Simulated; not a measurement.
# O8V4, PBE: a self-consistent calculation at fixed positions

Program: an electronic-structure code (development build), plane waves with its own PAW datasets. The cell is strained, with displaced atoms. It was generated, and needn't be a real material.

## Input

Lengths are in Å, energies in eV and positions fractional. Keys for the starting density, mixing and convergence are left out.

```yaml
crystal:
  lattice:
    - [4.50082454, 2.85622301, -0.00082717]
    - [4.51757776, -2.88262757, 0.00020102]
    - [0.02387365, 0.00073957, -4.50780809]
  atoms:
    - { symbol: O, position: [0.11785098, 0.12107026, 0.22470548] }
    - { symbol: O, position: [0.87634176, 0.87545225, 0.78484176] }
    - { symbol: V, position: [0.26423471, 0.73402339, 0.00154616] }
    - { symbol: V, position: [0.73635484, 0.26246394, 0.99905133] }
    - { symbol: V, position: [0.23796757, 0.24296082, 0.49223404] }
    - { symbol: V, position: [0.74955359, 0.76908242, 0.5091295] }
    - { symbol: O, position: [0.36462052, 0.90218152, 0.69410189] }
    - { symbol: O, position: [0.09277922, 0.62790618, 0.30888576] }
    - { symbol: O, position: [0.62570779, 0.09813341, 0.31017339] }
    - { symbol: O, position: [0.90675723, 0.36965521, 0.69564951] }
    - { symbol: O, position: [0.60934212, 0.60715727, 0.19999623] }
    - { symbol: O, position: [0.38900037, 0.39220507, 0.79387468] }
kpoints:
  mp_grid: { grid: [4, 4, 4], shift: [0.0, 0.0, 0.5] }
magnetization:
  spin_polarized: false
scf:
  occupations: { method: fermi_dirac }
  lower_state_search: "off"
hamiltonian:
  pseudopotentials: { kind: paw }
  xc: pbe
basis:
  ecutwfc: 420
```

## Result

- Free energy: -16196.1683 eV per cell, -1349.6807 eV per atom (its zero depends on the PAW datasets)
- Energy extrapolated to zero smearing: -16196.0406 eV per cell
- Valence electrons: 100
- k-points at the start of the run: 32
- Spin: not polarised

Electrons near each atom are the smooth valence density's integral over a sphere (radii in Å: O 0.95, V 1.40). The spheres may overlap, only waves up to 11 Å⁻¹ are summed, and the values aren't ionic charges.

| Atom | Electrons |
|---|---|
| O 1 | 5.82 |
| O 2 | 5.82 |
| V 3 | 13.32 |
| V 4 | 13.28 |
| V 5 | 14.19 |
| V 6 | 14.11 |
| O 7 | 5.76 |
| O 8 | 5.75 |
| O 9 | 5.77 |
| O 10 | 5.76 |
| O 11 | 5.75 |
| O 12 | 5.75 |

Long-wave Fourier components of the smooth valence density, as its integral over the cell times exp(-iG·r), in electrons:

| h k l | d, Å | Re | Im |
|---|---|---|---|
| 0 1 0 | 4.854 | 0.49 | -0.09 |
| 1 0 0 | 4.829 | 0.07 | -0.08 |
| 1 1 0 | 4.509 | -0.55 | 0.13 |
| 0 0 1 | 4.508 | -2.37 | 0.16 |
| 0 1 1 | 3.308 | -4.68 | 0.32 |
| 1 0 1 | 3.300 | -3.59 | 0.35 |
| 0 1 -1 | 3.299 | -4.18 | 0.37 |
| 1 0 -1 | 3.290 | -3.42 | 0.35 |
| 1 1 1 | 3.196 | 34.8 | -0.04 |
| 1 1 -1 | 3.179 | 36.1 | 0.16 |
| 1 -1 0 | 2.869 | 0.56 | 1.31 |
| 1 2 0 | 2.669 | -7.34 | -0.08 |
| 2 1 0 | 2.656 | -7.17 | -0.59 |
| 0 2 0 | 2.427 | -23.3 | 0.74 |

This state isn't known to be the ground state.
